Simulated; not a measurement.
# GdAu, a composed functional: a self-consistent calculation at fixed positions

Program: an electronic-structure code (development build), plane waves with its own PAW datasets. The cell is a crystal's, with a point defect. It was generated, and needn't be a real material.

## Input

Lengths are in Å, energies in eV and positions fractional. Keys for the starting density, mixing and convergence are left out.

```yaml
crystal:
  lattice:
    - [-0.018181, 3.473316, 3.435811]
    - [3.298271, 0.027638, 3.389992]
    - [3.314451, 3.443679, 0.011457]
  atoms:
    - { symbol: Gd, position: [0.561955, 0.45687, 0.517025] }
    - { symbol: Au, position: [0.297773, 0.27597, 0.172984] }
kpoints:
  mp_grid: { grid: [5, 5, 5], shift: [0.0, 0.0, 0.0] }
magnetization:
  spin_polarized: false
scf:
  occupations: { method: tetrahedron }
  lower_state_search: "off"
hamiltonian:
  pseudopotentials: { kind: paw }
  xc: { exchange: { rpw86: 0.61, b88: 0.39 }, correlation: pbe }
basis:
  ecutwfc: 420
```

## Result

- Free energy: -22589.6700 eV per cell, -11294.8350 eV per atom (its zero depends on the PAW datasets)
- Valence electrons: 37
- k-points at the start of the run: 63
- Spin: not polarised

Electrons near each atom are the smooth valence density's integral over a sphere (radii in Å: Gd 1.40, Au 1.40). The spheres may overlap, only waves up to 11 Å⁻¹ are summed, and the values aren't ionic charges.

| Atom | Electrons |
|---|---|
| Gd 1 | 15.86 |
| Au 2 | 17.91 |

Long-wave Fourier components of the smooth valence density, as the integral over the cell of the density times exp(-iG·r), in electrons:

| h k l | d, Å | Re | Im |
|---|---|---|---|
| 1 0 0 | 3.947 | -16.0 | -8.82 |
| 1 1 1 | 3.919 | -12.6 | 17.0 |
| 0 0 1 | 3.903 | -5.87 | -11.3 |
| 0 1 0 | 3.878 | -14.4 | -17.3 |
| 1 0 1 | 3.444 | -2.54 | -8.00 |
| 1 1 0 | 3.407 | -0.03 | 4.44 |
| 0 1 1 | 3.315 | -0.77 | -2.17 |
| 2 1 1 | 2.443 | 16.2 | -7.64 |
| 0 1 -1 | 2.402 | 15.3 | -2.39 |
| 1 -1 0 | 2.389 | 15.8 | -6.49 |
| 1 0 -1 | 2.388 | 14.6 | -8.82 |
| 1 1 2 | 2.388 | 16.0 | 1.66 |
| 1 2 1 | 2.364 | 17.4 | -0.89 |
| 2 0 1 | 2.079 | -3.63 | 12.9 |

A later search on this cell and these settings reached a state 2.2 meV per atom lower, so the state above isn't the ground state. Spin polarisation was switched off, and a magnetic state may lie much lower.
